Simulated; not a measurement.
# Cl, PBE: a self-consistent calculation at fixed positions

Program: an electronic-structure code (development build), plane waves with its own PAW datasets. The system is an isolated atom, molecule or cluster in a periodic box.

## Input

Lengths are in Å, energies in eV and positions fractional. Keys for the starting density, mixing and convergence are left out.

```yaml
crystal:
  lattice:
    - [10.925323, 0.0, 0.0]
    - [0.0, 9.164079, 0.0]
    - [0.0, 0.0, 10.100023]
  atoms:
    - { symbol: Cl, position: [0.612477, 0.461227, 0.288869] }
kpoints:
  mp_grid: { grid: [1, 1, 1], shift: [0.0, 0.0, 0.0] }
magnetization:
  spin_polarized: false
scf:
  occupations: { method: fermi_dirac }
  lower_state_search: "off"
hamiltonian:
  pseudopotentials: { kind: paw }
  xc: pbe
basis:
  ecutwfc: 420
```

## Result

- Free energy: -1077.9607 eV per cell, -1077.9607 eV per atom (its zero depends on the PAW datasets)
- Energy extrapolated to zero smearing: -1077.8255 eV per cell
- Valence electrons: 7
- k-points at the start of the run: 1
- Spin: not polarised

Electrons near each atom are the smooth valence density's integral over a sphere (radii in Å: Cl 1.28). The spheres may overlap, only waves up to 11 Å⁻¹ are summed, and the values aren't ionic charges.

| Atom | Electrons |
|---|---|
| Cl 1 | 5.82 |

Long-wave Fourier components of the smooth valence density, as its integral over the cell times exp(-iG·r), in electrons:

| h k l | d, Å | Re | Im |
|---|---|---|---|
| 1 0 0 | 10.925 | -5.03 | 4.29 |
| 0 0 1 | 10.100 | -1.58 | -6.35 |
| 0 1 0 | 9.164 | -6.27 | -1.56 |
| 1 0 1 | 7.416 | 5.04 | 3.59 |
| 1 0 -1 | 7.416 | -2.76 | -5.54 |
| 1 1 0 | 7.021 | 5.46 | -2.73 |
| 1 -1 0 | 7.021 | 3.55 | -4.96 |
| 0 1 1 | 6.787 | 0.00 | 6.04 |
| 0 1 -1 | 6.787 | 2.83 | -5.34 |
| 1 1 1 | 5.765 | -3.71 | -4.35 |
| 1 1 -1 | 5.765 | 1.24 | 5.58 |
| 1 -1 1 | 5.765 | -5.32 | -2.10 |
| 1 -1 -1 | 5.765 | 3.71 | 4.35 |
| 2 0 0 | 5.463 | 0.88 | -5.52 |

This state isn't known to be the ground state.
